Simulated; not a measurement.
# Se4CrNb2, r2SCAN: a self-consistent calculation at fixed positions

Program: an electronic-structure code (development build), plane waves with its own PAW datasets. The cell is disordered. It was generated, and needn't be a real material.

## Input

Lengths are in Å, energies in eV and positions fractional. Keys for the starting density, mixing and convergence are left out.

```yaml
crystal:
  lattice:
    - [4.522474, 0.413718, -0.734929]
    - [0.4194, 5.445393, 0.343015]
    - [0.578423, -0.952562, 5.967647]
  atoms:
    - { symbol: Se, position: [0.632874, 0.88039, 0.886551] }
    - { symbol: Se, position: [0.93644, 0.302083, 0.623156] }
    - { symbol: Cr, position: [0.104047, 0.11389, 0.020767] }
    - { symbol: Se, position: [0.459331, 0.393035, 0.84801] }
    - { symbol: Se, position: [0.11387, 0.760448, 0.678966] }
    - { symbol: Nb, position: [0.46901, 0.03183, 0.446303] }
    - { symbol: Nb, position: [0.042279, 0.639046, 0.21106] }
kpoints:
  mp_grid: { grid: [4, 4, 3], shift: [0.5, 0.5, 0.5] }
magnetization:
  spin_polarized: false
scf:
  occupations: { method: fermi_dirac }
  lower_state_search: "off"
hamiltonian:
  pseudopotentials: { kind: paw }
  xc: r2scan
basis:
  ecutwfc: 500
```

## Result

- Free energy: -34416.0594 eV per cell, -4916.5799 eV per atom (its zero depends on the PAW datasets)
- Energy extrapolated to zero smearing: -34415.9162 eV per cell
- Valence electrons: 104
- k-points at the start of the run: 24
- Spin: not polarised

Electrons near each atom are the smooth valence density's integral over a sphere (radii in Å: Se 1.40, Cr 1.40, Nb 1.40). The spheres may overlap, only waves up to 11 Å⁻¹ are summed, and the values aren't ionic charges.

| Atom | Electrons |
|---|---|
| Se 1 | 15.09 |
| Se 2 | 15.07 |
| Cr 3 | 13.09 |
| Se 4 | 15.03 |
| Se 5 | 15.12 |
| Nb 6 | 10.92 |
| Nb 7 | 10.92 |

Long-wave Fourier components of the smooth valence density, as the integral over the cell of the density times exp(-iG·r), in electrons:

| h k l | d, Å | Re | Im |
|---|---|---|---|
| 0 0 1 | 6.035 | 7.49 | 28.2 |
| 0 1 0 | 5.391 | 8.40 | -0.56 |
| 1 0 0 | 4.535 | 9.47 | -8.41 |
| 0 1 -1 | 4.182 | -0.33 | 3.97 |
| 0 1 1 | 3.876 | 5.42 | -1.49 |
| 1 1 0 | 3.757 | -4.90 | 4.26 |
| 1 0 -1 | 3.744 | -4.18 | 4.67 |
| 1 0 1 | 3.518 | -10.2 | -5.04 |
| 1 1 -1 | 3.355 | 1.68 | -8.52 |
| 1 -1 0 | 3.241 | -6.55 | -0.14 |
| 1 1 1 | 3.047 | -3.25 | 13.0 |
| 0 0 2 | 3.017 | -0.25 | 0.16 |
| 1 -1 -1 | 2.856 | 32.2 | 2.41 |
| 1 -1 1 | 2.854 | 21.0 | 8.44 |

This state isn't known to be the ground state. Spin polarisation was switched off, and a magnetic state may lie much lower.
